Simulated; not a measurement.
# Fe2C2O6, r2SCAN: a self-consistent calculation at fixed positions

Program: an electronic-structure code (development build), plane waves with its own PAW datasets. The cell is strained, with displaced atoms. It was generated, and needn't be a real material.

## Input

Lengths are in Å, energies in eV and positions fractional. Keys for the starting density, mixing and convergence are left out.

```yaml
crystal:
  lattice:
    - [4.537071, -0.055397, -0.014]
    - [-2.31651, 4.073118, 0.087862]
    - [0.016907, -2.596396, 5.142597]
  atoms:
    - { symbol: Fe, position: [0.008664, 0.003691, 0.994115] }
    - { symbol: Fe, position: [0.490447, 0.991381, 0.495108] }
    - { symbol: C, position: [0.269269, 0.522022, 0.753937] }
    - { symbol: C, position: [0.756221, 0.503984, 0.266771] }
    - { symbol: O, position: [0.53295, 0.49575, 0.735041] }
    - { symbol: O, position: [0.249027, 0.783296, 0.76897] }
    - { symbol: O, position: [0.965237, 0.220825, 0.752542] }
    - { symbol: O, position: [0.475456, 0.504624, 0.251687] }
    - { symbol: O, position: [0.739504, 0.211248, 0.250573] }
    - { symbol: O, position: [0.040622, 0.791362, 0.254312] }
kpoints:
  mp_grid: { grid: [5, 5, 4], shift: [0.0, 0.0, 0.0] }
magnetization:
  spin_polarized: false
scf:
  occupations: { method: fermi_dirac }
  lower_state_search: "off"
hamiltonian:
  pseudopotentials: { kind: paw }
  xc: r2scan
basis:
  ecutwfc: 500
```

## Result

- Free energy: -12881.8500 eV per cell, -1288.1850 eV per atom (its zero depends on the PAW datasets)
- Energy extrapolated to zero smearing: -12881.8493 eV per cell
- Valence electrons: 76
- k-points at the start of the run: 51
- Spin: not polarised

Electrons near each atom are the smooth valence density's integral over a sphere (radii in Å: Fe 1.40, C 1.06, O 0.95). The spheres may overlap, only waves up to 11 Å⁻¹ are summed, and the values aren't ionic charges.

| Atom | Electrons |
|---|---|
| Fe 1 | 15.53 |
| Fe 2 | 15.57 |
| C 3 | 5.86 |
| C 4 | 5.69 |
| O 5 | 6.00 |
| O 6 | 6.05 |
| O 7 | 5.87 |
| O 8 | 5.99 |
| O 9 | 5.96 |
| O 10 | 5.92 |

Long-wave Fourier components of the smooth valence density, as its integral over the cell times exp(-iG·r), in electrons:

| h k l | d, Å | Re | Im |
|---|---|---|---|
| 0 0 1 | 5.193 | -0.25 | 0.05 |
| 1 -1 0 | 3.894 | -0.26 | -0.90 |
| 0 1 -1 | 3.876 | 0.69 | -0.15 |
| 1 0 0 | 3.811 | -0.56 | -1.36 |
| 0 1 0 | 3.647 | 14.7 | 0.70 |
| 1 -1 1 | 3.522 | 13.1 | 0.78 |
| 1 0 -1 | 3.479 | 14.7 | -1.79 |
| 1 -1 -1 | 2.824 | 29.7 | -0.47 |
| 1 0 1 | 2.782 | 30.5 | 0.16 |
| 0 1 -2 | 2.751 | 30.7 | -1.82 |
| 0 0 2 | 2.597 | -6.35 | 2.55 |
| 0 1 1 | 2.516 | 0.68 | -0.81 |
| 1 -1 2 | 2.429 | 0.48 | -1.54 |
| 1 0 -2 | 2.421 | -0.50 | -2.32 |

This state isn't known to be the ground state.
